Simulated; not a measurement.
# Pt3Zn2Cd2, RPBE: a self-consistent calculation at fixed positions

Program: an electronic-structure code (development build), plane waves with its own PAW datasets. The cell is a crystal's, with a point defect. It was generated, and needn't be a real material.

## Input

Lengths are in Å, energies in eV and positions fractional. Keys for the starting density, mixing and convergence are left out.

```yaml
crystal:
  lattice:
    - [5.80869, -0.005597, -0.019511]
    - [-0.002798, 2.874458, 0.016592]
    - [2.87999, 0.038626, 7.113414]
  atoms:
    - { symbol: Pt, position: [0.151901, 0.595294, 0.245087] }
    - { symbol: Pt, position: [0.619678, 0.393986, 0.241886] }
    - { symbol: Pt, position: [0.360792, 0.454365, 0.754621] }
    - { symbol: Zn, position: [0.94217, 0.004477, 0.037535] }
    - { symbol: Zn, position: [0.545871, 0.021559, 0.992343] }
    - { symbol: Cd, position: [0.307986, 0.046135, 0.529067] }
    - { symbol: Cd, position: [0.759482, 0.998736, 0.509531] }
kpoints:
  mp_grid: { grid: [4, 6, 3], shift: [0.0, 0.0, 0.0] }
magnetization:
  spin_polarized: false
scf:
  occupations: { method: fermi_dirac }
  lower_state_search: "off"
hamiltonian:
  pseudopotentials: { kind: paw }
  xc: rpbe
basis:
  ecutwfc: 420
```

## Result

- Free energy: -60782.9053 eV per cell, -8683.2722 eV per atom (its zero depends on the PAW datasets)
- Energy extrapolated to zero smearing: -60782.8652 eV per cell
- Valence electrons: 118
- k-points at the start of the run: 38
- Spin: not polarised

Electrons near each atom are the smooth valence density's integral over a sphere (radii in Å: Pt 1.40, Zn 1.40, Cd 1.40). The spheres may overlap, only waves up to 11 Å⁻¹ are summed, and the values aren't ionic charges.

| Atom | Electrons |
|---|---|
| Pt 1 | 16.97 |
| Pt 2 | 17.34 |
| Pt 3 | 17.30 |
| Zn 4 | 11.62 |
| Zn 5 | 11.44 |
| Cd 6 | 19.53 |
| Cd 7 | 18.97 |

Long-wave Fourier components of the smooth valence density, as its integral over the cell times exp(-iG·r), in electrons:

| h k l | d, Å | Re | Im |
|---|---|---|---|
| 0 0 1 | 7.123 | -12.8 | -13.9 |
| 1 0 0 | 5.391 | -17.5 | -5.93 |
| 1 0 1 | 5.366 | 16.3 | -6.25 |
| 1 0 -1 | 3.689 | -6.96 | 14.3 |
| 1 0 2 | 3.664 | 3.59 | 15.9 |
| 0 0 2 | 3.561 | 8.55 | -11.7 |
| 2 0 1 | 2.904 | 4.48 | -12.6 |
| 0 1 0 | 2.874 | 15.0 | -8.55 |
| 2 0 0 | 2.696 | -13.4 | 1.36 |
| 2 0 2 | 2.683 | -0.95 | 21.6 |
| 0 1 1 | 2.676 | -6.58 | 9.50 |
| 0 1 -1 | 2.655 | -12.2 | -5.71 |
| 1 0 -2 | 2.565 | 3.93 | 16.7 |
| 1 0 3 | 2.551 | 1.54 | -1.05 |

This state isn't known to be the ground state.
